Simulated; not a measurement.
# O2Ho2Zn2Te6, a composed functional: a self-consistent calculation at fixed positions

Program: an electronic-structure code (development build), plane waves with its own PAW datasets. The cell is a known structure type with other elements put in, at an estimated volume. It was generated, and needn't be a real material.

## Input

Lengths are in Å, energies in eV and positions fractional. Keys for the starting density, mixing and convergence are left out.

```yaml
crystal:
  lattice:
    - [3.991655, 0.0, 0.0]
    - [1.995828, -7.626022, 0.0]
    - [0.0, 0.0, -10.56451]
  atoms:
    - { symbol: O, position: [0.74448, 0.51104, 0.75] }
    - { symbol: O, position: [0.25552, 0.48896, 0.25] }
    - { symbol: Ho, position: [0.0, 0.0, 0.0] }
    - { symbol: Ho, position: [0.0, 0.0, 0.5] }
    - { symbol: Zn, position: [0.46034, 0.07932, 0.75] }
    - { symbol: Zn, position: [0.53966, 0.92068, 0.25] }
    - { symbol: Te, position: [0.3776, 0.2448, 0.94405] }
    - { symbol: Te, position: [0.6224, 0.7552, 0.44405] }
    - { symbol: Te, position: [0.6224, 0.7552, 0.05595] }
    - { symbol: Te, position: [0.3776, 0.2448, 0.55595] }
    - { symbol: Te, position: [0.05887, 0.88226, 0.75] }
    - { symbol: Te, position: [0.94113, 0.11774, 0.25] }
kpoints:
  mp_grid: { grid: [5, 3, 2], shift: [0.0, 0.5, 0.5] }
magnetization:
  spin_polarized: false
scf:
  occupations: { method: fermi_dirac }
  lower_state_search: "off"
hamiltonian:
  pseudopotentials: { kind: paw }
  xc: { exchange: rpw86, correlation: lda }
basis:
  ecutwfc: 420
```

## Result

- Free energy: -73385.1628 eV per cell, -6115.4302 eV per atom (its zero depends on the PAW datasets)
- Energy extrapolated to zero smearing: -73384.4653 eV per cell
- Valence electrons: 174
- k-points at the start of the run: 8
- Spin: not polarised

Electrons near each atom are the smooth valence density's integral over a sphere (radii in Å: O 0.95, Ho 1.40, Zn 1.40, Te 1.40). The spheres may overlap, only waves up to 11 Å⁻¹ are summed, and the values aren't ionic charges.

| Atom | Electrons |
|---|---|
| O 1 | 5.22 |
| O 2 | 5.22 |
| Ho 3 | 19.32 |
| Ho 4 | 19.32 |
| Zn 5 | 11.83 |
| Zn 6 | 11.83 |
| Te 7 | 14.24 |
| Te 8 | 14.24 |
| Te 9 | 14.24 |
| Te 10 | 14.24 |
| Te 11 | 14.36 |
| Te 12 | 14.36 |

Long-wave Fourier components of the smooth valence density, as its integral over the cell times exp(-iG·r), in electrons:

| h k l | d, Å | Re | Im |
|---|---|---|---|
| 0 1 0 | 7.626 | 69.6 | 0.00 |
| 0 1 1 | 6.183 | 9.93 | 0.00 |
| 0 1 -1 | 6.183 | -9.93 | 0.00 |
| 0 0 2 | 5.282 | 17.2 | 0.00 |
| 0 1 2 | 4.342 | 9.87 | 0.00 |
| 0 1 -2 | 4.342 | 9.87 | 0.00 |
| 1 0 0 | 3.862 | 1.30 | 0.00 |
| 1 1 0 | 3.862 | 1.30 | 0.00 |
| 0 2 0 | 3.813 | 9.05 | 0.00 |
| 1 0 1 | 3.627 | 13.0 | 0.00 |
| 1 0 -1 | 3.627 | -13.0 | 0.00 |
| 1 1 1 | 3.627 | -13.0 | 0.00 |
| 1 1 -1 | 3.627 | 13.0 | 0.00 |
| 0 2 1 | 3.587 | -3.63 | 0.00 |

This state isn't known to be the ground state.
